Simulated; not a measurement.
# Bi2Se2Te, PBE: a self-consistent calculation at fixed positions

Program: an electronic-structure code (development build), plane waves with its own PAW datasets. The cell is strained, with displaced atoms. It was generated, and needn't be a real material.

## Input

Lengths are in Å, energies in eV and positions fractional. Keys for the starting density, mixing and convergence are left out.

```yaml
crystal:
  lattice:
    - [4.283109, -0.012238, 0.028296]
    - [-2.152153, 3.642969, -0.045979]
    - [-2.079388, 1.133062, 9.732653]
  atoms:
    - { symbol: Bi, position: [0.395993, 0.578011, 0.199364] }
    - { symbol: Bi, position: [0.600712, 0.41431, 0.801758] }
    - { symbol: Se, position: [0.237408, 0.80728, 0.635944] }
    - { symbol: Se, position: [0.772086, 0.231714, 0.367539] }
    - { symbol: Te, position: [0.017409, 0.031603, 0.000659] }
kpoints:
  mp_grid: { grid: [5, 5, 2], shift: [0.5, 0.5, 0.5] }
magnetization:
  spin_polarized: false
scf:
  occupations: { method: fermi_dirac }
  lower_state_search: "off"
hamiltonian:
  pseudopotentials: { kind: paw }
  xc: pbe
basis:
  ecutwfc: 420
```

## Result

- Free energy: -42712.4039 eV per cell, -8542.4808 eV per atom (its zero depends on the PAW datasets)
- Energy extrapolated to zero smearing: -42712.4027 eV per cell
- Valence electrons: 78
- k-points at the start of the run: 25
- Spin: not polarised

Electrons near each atom are the smooth valence density's integral over a sphere (radii in Å: Bi 1.40, Se 1.40, Te 1.40). The spheres may overlap, only waves up to 11 Å⁻¹ are summed, and the values aren't ionic charges.

| Atom | Electrons |
|---|---|
| Bi 1 | 12.69 |
| Bi 2 | 12.67 |
| Se 3 | 14.84 |
| Se 4 | 14.84 |
| Te 5 | 14.20 |

Long-wave Fourier components of the smooth valence density, as its integral over the cell times exp(-iG·r), in electrons:

| h k l | d, Å | Re | Im |
|---|---|---|---|
| 0 0 1 | 9.756 | 3.40 | 0.12 |
| 0 0 2 | 4.878 | -8.45 | 0.10 |
| 1 -1 -1 | 3.661 | 5.94 | 2.09 |
| 1 0 0 | 3.654 | -1.52 | -1.42 |
| 0 1 0 | 3.616 | 0.07 | -3.20 |
| 1 -1 0 | 3.604 | -4.46 | -1.24 |
| 1 0 -1 | 3.568 | -3.09 | -0.69 |
| 0 1 1 | 3.515 | -6.96 | 0.71 |
| 1 0 1 | 3.292 | 11.4 | -1.88 |
| 0 1 -1 | 3.279 | 10.2 | -3.77 |
| 1 -1 -2 | 3.275 | 5.37 | 2.26 |
| 0 0 3 | 3.252 | 14.8 | -0.59 |
| 1 -1 1 | 3.156 | 45.9 | 2.18 |
| 1 0 -2 | 3.113 | 47.6 | -0.88 |

This state isn't known to be the ground state.
